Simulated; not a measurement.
# In, r2SCAN: a self-consistent calculation at fixed positions

Program: an electronic-structure code (development build), plane waves with its own PAW datasets. The cell matches entry 2100456 of the Crystallography Open Database, at 1.007 times its volume per atom.

## Input

Lengths are in Å, energies in eV and positions fractional. Keys for the starting density, mixing and convergence are left out.

```yaml
crystal:
  lattice:
    - [-1.62928009, 1.62928009, 2.47949833]
    - [1.62928009, -1.62928009, 2.47949833]
    - [1.62928009, 1.62928009, -2.47949833]
  atoms:
    - { symbol: In, position: [0.0, 0.0, 0.0] }
kpoints:
  mp_grid: { grid: [7, 7, 8], shift: [0.0, 0.0, 0.5] }
magnetization:
  spin_polarized: false
scf:
  occupations: { method: fermi_dirac }
  lower_state_search: "off"
hamiltonian:
  pseudopotentials: { kind: paw }
  xc: r2scan
basis:
  ecutwfc: 500
```

## Result

- Free energy: -5611.8070 eV per cell, -5611.8070 eV per atom (its zero depends on the PAW datasets)
- Energy extrapolated to zero smearing: -5611.7974 eV per cell
- Valence electrons: 13
- k-points at the start of the run: 112
- Spin: not polarised

Electrons near each atom are the smooth valence density's integral over a sphere (radii in Å: In 1.40). The spheres may overlap, only waves up to 11 Å⁻¹ are summed, and the values aren't ionic charges.

| Atom | Electrons |
|---|---|
| In 1 | 11.37 |

Long-wave Fourier components of the smooth valence density, as its integral over the cell times exp(-iG·r), in electrons:

| h k l | d, Å | Re | Im |
|---|---|---|---|
| 0 1 0 | 2.723 | 6.89 | 0.00 |
| 0 1 -1 | 2.723 | 6.88 | 0.00 |
| 1 0 0 | 2.723 | 6.89 | 0.00 |
| 1 0 -1 | 2.723 | 6.88 | 0.00 |
| 1 1 -1 | 2.479 | 6.24 | 0.00 |
| 0 0 1 | 2.304 | 5.70 | 0.00 |
| 1 -1 0 | 2.304 | 5.70 | 0.00 |
| 1 1 0 | 1.688 | 3.62 | 0.00 |
| 0 2 -1 | 1.688 | 3.62 | 0.00 |
| 1 1 -2 | 1.688 | 3.62 | 0.00 |
| 2 0 -1 | 1.688 | 3.62 | 0.00 |
| 1 -1 1 | 1.629 | 3.40 | 0.00 |
| 1 -1 -1 | 1.629 | 3.40 | 0.00 |
| 1 2 -2 | 1.474 | 2.74 | 0.00 |

This state isn't known to be the ground state.
